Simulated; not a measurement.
# Sm3In3Mg3, r2SCAN: a self-consistent calculation at fixed positions

Program: an electronic-structure code (development build), plane waves with its own PAW datasets. The cell is disordered. It was generated, and needn't be a real material.

## Input

Lengths are in Å, energies in eV and positions fractional. Keys for the starting density, mixing and convergence are left out.

```yaml
crystal:
  lattice:
    - [6.079665, -0.295665, 1.446854]
    - [-0.515874, 6.245965, -0.687743]
    - [-1.071208, 0.014535, 6.180274]
  atoms:
    - { symbol: Sm, position: [0.82022, 0.20471, 0.170285] }
    - { symbol: Sm, position: [0.032376, 0.734656, 0.178683] }
    - { symbol: Sm, position: [0.544838, 0.713687, 0.982382] }
    - { symbol: In, position: [0.843851, 0.399186, 0.726841] }
    - { symbol: Mg, position: [0.366261, 0.081926, 0.381489] }
    - { symbol: Mg, position: [0.376215, 0.253593, 0.799695] }
    - { symbol: Mg, position: [0.192985, 0.830383, 0.708481] }
    - { symbol: In, position: [0.668841, 0.848669, 0.512113] }
    - { symbol: In, position: [0.336717, 0.512349, 0.424961] }
kpoints:
  mp_grid: { grid: [3, 3, 3], shift: [0.0, 0.5, 0.5] }
magnetization:
  spin_polarized: false
scf:
  occupations: { method: fermi_dirac, width: 0.0238 }
  lower_state_search: standard
hamiltonian:
  pseudopotentials: { kind: paw }
  xc: r2scan
basis:
  ecutwfc: 500
```

## Result

- Free energy: -47372.7921 eV per cell, -5263.6436 eV per atom (its zero depends on the PAW datasets)
- Energy extrapolated to zero smearing: -47372.7835 eV per cell
- Valence electrons: 117
- k-points at the start of the run: 14
- Spin: not polarised

Electrons near each atom are the smooth valence density's integral over a sphere (radii in Å: Sm 1.40, In 1.40, Mg 1.40). The spheres may overlap, only waves up to 11 Å⁻¹ are summed, and the values aren't ionic charges.

| Atom | Electrons |
|---|---|
| Sm 1 | 13.73 |
| Sm 2 | 13.82 |
| Sm 3 | 13.80 |
| In 4 | 11.43 |
| Mg 5 | 9.09 |
| Mg 6 | 8.89 |
| Mg 7 | 9.01 |
| In 8 | 11.58 |
| In 9 | 11.59 |

Long-wave Fourier components of the smooth valence density, as its integral over the cell times exp(-iG·r), in electrons:

| h k l | d, Å | Re | Im |
|---|---|---|---|
| 0 0 1 | 6.239 | -3.37 | -4.44 |
| 0 1 0 | 6.210 | -2.34 | 11.5 |
| 1 0 0 | 6.177 | -8.35 | 1.27 |
| 1 -1 0 | 4.741 | -8.55 | 1.38 |
| 0 1 -1 | 4.596 | -6.90 | 8.13 |
| 1 0 1 | 4.500 | 9.21 | 2.23 |
| 1 0 -1 | 4.286 | 3.29 | 16.8 |
| 0 1 1 | 4.230 | -0.72 | -4.58 |
| 1 1 0 | 4.090 | 2.81 | -0.37 |
| 1 -1 1 | 3.973 | 5.88 | 0.40 |
| 1 -1 -1 | 3.604 | -9.68 | -3.12 |
| 1 1 -1 | 3.456 | -4.06 | -3.61 |
| 1 1 1 | 3.386 | 24.1 | -13.0 |
| 0 0 2 | 3.119 | -8.36 | -1.87 |

This state isn't known to be the ground state.
